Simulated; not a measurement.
# Li2Be2B2O6, a composed functional: a self-consistent calculation at fixed positions

Program: an electronic-structure code (development build), plane waves with its own PAW datasets. The cell matches entry 4337785 of the Crystallography Open Database, at 1.015 times its volume per atom.

## Input

Lengths are in Å, energies in eV and positions fractional. Keys for the starting density, mixing and convergence are left out.

```yaml
crystal:
  lattice:
    - [4.649478, 0.0, 0.0]
    - [2.281913, 4.120065, 0.0]
    - [1.829609, 1.499311, 5.431145]
  atoms:
    - { symbol: Li, position: [0.7419, 0.1288, 0.1632] }
    - { symbol: Li, position: [0.2581, 0.8712, 0.8368] }
    - { symbol: Be, position: [0.3572, 0.7275, 0.3424] }
    - { symbol: Be, position: [0.6428, 0.2725, 0.6576] }
    - { symbol: B, position: [0.0705, 0.403, 0.2692] }
    - { symbol: B, position: [0.9295, 0.597, 0.7308] }
    - { symbol: O, position: [0.1246, 0.688, 0.20826] }
    - { symbol: O, position: [0.8754, 0.312, 0.79174] }
    - { symbol: O, position: [0.3294, 0.0983, 0.2598] }
    - { symbol: O, position: [0.6706, 0.9017, 0.7402] }
    - { symbol: O, position: [0.2565, 0.5768, 0.66029] }
    - { symbol: O, position: [0.7435, 0.4232, 0.33971] }
kpoints:
  mp_grid: { grid: [5, 5, 4], shift: [0.0, 0.0, 0.0] }
magnetization:
  spin_polarized: false
scf:
  occupations: { method: fermi_dirac, width: 0.0302 }
  lower_state_search: "off"
hamiltonian:
  pseudopotentials: { kind: paw }
  xc: { exchange: slater, correlation: lyp }
basis:
  ecutwfc: 420
```

## Result

- Free energy: -4164.3099 eV per cell, -347.0258 eV per atom (its zero depends on the PAW datasets)
- Energy extrapolated to zero smearing: -4164.3099 eV per cell
- Valence electrons: 52
- k-points at the start of the run: 51
- Spin: not polarised

Electrons near each atom are the smooth valence density's integral over a sphere (radii in Å: Li 1.40, Be 1.31, B 1.15, O 0.95). The spheres may overlap, only waves up to 11 Å⁻¹ are summed, and the values aren't ionic charges.

| Atom | Electrons |
|---|---|
| Li 1 | 3.63 |
| Li 2 | 3.63 |
| Be 3 | 4.28 |
| Be 4 | 4.28 |
| B 5 | 5.23 |
| B 6 | 5.23 |
| O 7 | 5.89 |
| O 8 | 5.89 |
| O 9 | 5.90 |
| O 10 | 5.90 |
| O 11 | 5.90 |
| O 12 | 5.90 |

Long-wave Fourier components of the smooth valence density, as its integral over the cell times exp(-iG·r), in electrons:

| h k l | d, Å | Re | Im |
|---|---|---|---|
| 0 0 1 | 5.431 | -3.11 | 0.00 |
| 1 0 0 | 4.016 | 3.58 | 0.00 |
| 0 1 0 | 3.971 | -4.47 | 0.00 |
| 1 1 1 | 3.848 | -1.38 | 0.00 |
| 0 1 1 | 3.711 | 1.35 | 0.00 |
| 1 1 0 | 3.704 | 1.04 | 0.00 |
| 1 0 1 | 3.506 | -3.34 | 0.00 |
| 1 0 -1 | 3.009 | 6.99 | 0.00 |
| 0 1 -1 | 2.863 | 7.86 | 0.00 |
| 1 1 2 | 2.773 | 17.4 | 0.00 |
| 0 0 2 | 2.716 | -23.2 | 0.00 |
| 1 1 -1 | 2.617 | 0.88 | 0.00 |
| 0 1 2 | 2.585 | 4.66 | 0.00 |
| 1 0 2 | 2.436 | -7.43 | 0.00 |

This state isn't known to be the ground state.
